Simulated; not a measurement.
# P2CdSr2, PBE: a self-consistent calculation at fixed positions

Program: an electronic-structure code (development build), plane waves with its own PAW datasets. The cell is a known structure type with other elements put in, at an estimated volume. It was generated, and needn't be a real material.

## Input

Lengths are in Å, energies in eV and positions fractional. Keys for the starting density, mixing and convergence are left out.

```yaml
crystal:
  lattice:
    - [-2.30981, 3.006613, 4.654168]
    - [4.619619, 0.0, 0.0]
    - [2.30981, 3.006613, -4.654168]
  atoms:
    - { symbol: P, position: [0.73034, 0.5, 0.73034] }
    - { symbol: P, position: [0.26966, 0.5, 0.26966] }
    - { symbol: Cd, position: [0.0, 0.0, 0.0] }
    - { symbol: Sr, position: [0.69995, 0.19995, 0.30005] }
    - { symbol: Sr, position: [0.30005, 0.80005, 0.69995] }
kpoints:
  mp_grid: { grid: [4, 4, 4], shift: [0.5, 0.0, 0.5] }
magnetization:
  spin_polarized: false
scf:
  occupations: { method: fermi_dirac }
  lower_state_search: "off"
hamiltonian:
  pseudopotentials: { kind: paw }
  xc: pbe
basis:
  ecutwfc: 420
```

## Result

- Free energy: -16857.4484 eV per cell, -3371.4897 eV per atom (its zero depends on the PAW datasets)
- Energy extrapolated to zero smearing: -16857.4073 eV per cell
- Valence electrons: 50
- k-points at the start of the run: 17
- Spin: not polarised

Electrons near each atom are the smooth valence density's integral over a sphere (radii in Å: P 1.39, Cd 1.40, Sr 1.40). The spheres may overlap, only waves up to 11 Å⁻¹ are summed, and the values aren't ionic charges.

| Atom | Electrons |
|---|---|
| P 1 | 4.30 |
| P 2 | 4.30 |
| Cd 3 | 18.75 |
| Sr 4 | 8.05 |
| Sr 5 | 8.05 |

Long-wave Fourier components of the smooth valence density, as its integral over the cell times exp(-iG·r), in electrons:

| h k l | d, Å | Re | Im |
|---|---|---|---|
| 0 0 1 | 5.051 | 11.8 | 0.00 |
| 1 0 0 | 5.051 | 11.8 | 0.00 |
| 1 0 -1 | 4.654 | 12.3 | 0.00 |
| 0 1 0 | 4.138 | 13.8 | 0.00 |
| 1 -1 -1 | 4.138 | 13.8 | 0.00 |
| 0 1 1 | 3.663 | 4.43 | 0.00 |
| 1 -1 0 | 3.663 | 4.43 | 0.00 |
| 1 0 1 | 3.007 | 19.1 | 0.00 |
| 0 1 -1 | 2.879 | 20.6 | 0.00 |
| 1 1 0 | 2.879 | 20.6 | 0.00 |
| 1 -1 -2 | 2.879 | 20.6 | 0.00 |
| 2 -1 -1 | 2.879 | 20.6 | 0.00 |
| 1 0 -2 | 2.757 | 19.0 | 0.00 |
| 2 0 -1 | 2.757 | 19.0 | 0.00 |

This state isn't known to be the ground state.
